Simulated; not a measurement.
# Au3S4, r2SCAN: a self-consistent calculation at fixed positions

Program: an electronic-structure code (development build), plane waves with its own PAW datasets. The system is an isolated atom, molecule or cluster in a periodic box.

## Input

Lengths are in Å, energies in eV and positions fractional. Keys for the starting density, mixing and convergence are left out.

```yaml
crystal:
  lattice:
    - [14.611031, 0.0, 0.0]
    - [0.0, 14.85041, 0.0]
    - [0.0, 0.0, 11.995703]
  atoms:
    - { symbol: Au, position: [0.528147188, 0.446887535, 0.498549087], spin: 0.1429 }
    - { symbol: S, position: [0.672021501, 0.433818273, 0.407777022], spin: 0.1429 }
    - { symbol: S, position: [0.469538756, 0.309787051, 0.426824002], spin: 0.1429 }
    - { symbol: S, position: [0.386400276, 0.449444459, 0.592222978], spin: 0.1429 }
    - { symbol: Au, position: [0.327978499, 0.309685317, 0.521194641], spin: 0.1429 }
    - { symbol: S, position: [0.564657391, 0.592838192, 0.574112182], spin: 0.1429 }
    - { symbol: Au, position: [0.496583783, 0.690314683, 0.442049102], spin: 0.1429 }
kpoints:
  mp_grid: { grid: [1, 1, 1], shift: [0.0, 0.0, 0.0] }
magnetization:
  spin_polarized: true
scf:
  occupations: { method: fermi_dirac, width: 0.0224 }
hamiltonian:
  pseudopotentials: { kind: paw }
  xc: r2scan
basis:
  ecutwfc: 500
```

## Result

- Free energy: -43106.3200 eV per cell, -6158.0457 eV per atom (its zero depends on the PAW datasets)
- Energy extrapolated to zero smearing: -43106.3200 eV per cell
- Valence electrons: 81
- k-points at the start of the run: 1
- Spin: collinear
- Total spin moment of the cell: about 1.0 μB

Electrons near each atom are the smooth valence density's integral over a sphere (radii in Å: Au 1.40, S 1.32). The spheres may overlap, only waves up to 11 Å⁻¹ are summed, and the values aren't ionic charges. The spin moments are the program's own, from other spheres that don't overlap.

| Atom | Electrons | Spin moment, μB |
|---|---|---|
| Au 1 | 17.97 | 0.06 |
| S 2 | 4.96 | 0.70 |
| S 3 | 5.20 | -0.09 |
| S 4 | 5.17 | -0.07 |
| Au 5 | 17.73 | -0.06 |
| S 6 | 5.15 | 0.07 |
| Au 7 | 17.68 | 0.01 |

Long-wave Fourier components of the smooth valence density, as its integral over the cell times exp(-iG·r), in electrons:

| h k l | d, Å | Re | Im |
|---|---|---|---|
| 0 1 0 | 14.850 | -49.1 | -12.4 |
| 1 0 0 | 14.611 | -63.7 | -10.8 |
| 0 0 1 | 11.996 | -73.3 | -4.16 |
| 1 1 0 | 10.415 | 24.7 | 2.24 |
| 1 -1 0 | 10.415 | 54.2 | -1.21 |
| 0 1 1 | 9.332 | 48.2 | 12.2 |
| 0 1 -1 | 9.332 | 40.1 | 11.5 |
| 1 0 1 | 9.271 | 62.9 | 15.2 |
| 1 0 -1 | 9.271 | 52.6 | 6.06 |
| 1 1 1 | 7.864 | -29.1 | -6.62 |
| 1 1 -1 | 7.864 | -14.4 | 1.25 |
| 1 -1 1 | 7.864 | -50.3 | 4.58 |
| 1 -1 -1 | 7.864 | -49.3 | -2.38 |
| 0 2 0 | 7.425 | -5.61 | 16.4 |

This state isn't known to be the ground state.
